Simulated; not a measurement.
# VO3La, PBE: a self-consistent calculation at fixed positions

Program: an electronic-structure code (development build), plane waves with its own PAW datasets. The cell is a known structure type with other elements put in, at an estimated volume. It was generated, and needn't be a real material.

## Input

Lengths are in Å, energies in eV and positions fractional. Keys for the starting density, mixing and convergence are left out.

```yaml
crystal:
  lattice:
    - [4.03108285, 0.0, 0.0]
    - [0.0, 4.03108285, 0.0]
    - [0.0, 0.0, 4.03108285]
  atoms:
    - { symbol: V, position: [0.0, 0.0, 0.0], spin: 2.0 }
    - { symbol: O, position: [0.5, 0.0, 0.0] }
    - { symbol: O, position: [0.0, 0.5, 0.0] }
    - { symbol: O, position: [0.0, 0.0, 0.5] }
    - { symbol: La, position: [0.5, 0.5, 0.5] }
kpoints:
  mp_grid: { grid: [5, 5, 5], shift: [0.0, 0.0, 0.0] }
magnetization:
  spin_polarized: true
scf:
  occupations: { method: fermi_dirac }
hamiltonian:
  pseudopotentials: { kind: paw }
  xc: pbe
basis:
  ecutwfc: 420
```

## Result

- Free energy: -10871.4567 eV per cell, -2174.2913 eV per atom (its zero depends on the PAW datasets)
- Energy extrapolated to zero smearing: -10871.4009 eV per cell
- Valence electrons: 42
- k-points at the start of the run: 10
- Spin: collinear
- Total spin moment of the cell: about 2.0 μB

Electrons near each atom are the smooth valence density's integral over a sphere (radii in Å: V 1.40, O 0.95, La 1.40). The spheres may overlap, only waves up to 11 Å⁻¹ are summed, and the values aren't ionic charges. The spin moments are the program's own, from other spheres that don't overlap.

| Atom | Electrons | Spin moment, μB |
|---|---|---|
| V 1 | 12.83 | 1.38 |
| O 2 | 5.67 | 0.01 |
| O 3 | 5.67 | 0.01 |
| O 4 | 5.67 | 0.01 |
| La 5 | 8.04 | 0.08 |

Long-wave Fourier components of the smooth valence density, as the integral over the cell of the density times exp(-iG·r), in electrons:

| h k l | d, Å | Re | Im |
|---|---|---|---|
| 0 0 1 | 4.031 | 9.09 | 0.00 |
| 0 1 0 | 4.031 | 9.09 | 0.00 |
| 1 0 0 | 4.031 | 9.09 | 0.00 |
| 0 1 1 | 2.850 | 7.26 | 0.00 |
| 0 1 -1 | 2.850 | 7.26 | 0.00 |
| 1 0 1 | 2.850 | 7.26 | 0.00 |
| 1 0 -1 | 2.850 | 7.26 | 0.00 |
| 1 1 0 | 2.850 | 7.26 | 0.00 |
| 1 -1 0 | 2.850 | 7.26 | 0.00 |
| 1 1 1 | 2.327 | -6.57 | 0.00 |
| 1 1 -1 | 2.327 | -6.57 | 0.00 |
| 1 -1 1 | 2.327 | -6.57 | 0.00 |
| 1 -1 -1 | 2.327 | -6.57 | 0.00 |
| 0 0 2 | 2.015 | 16.3 | 0.00 |

This state isn't known to be the ground state.
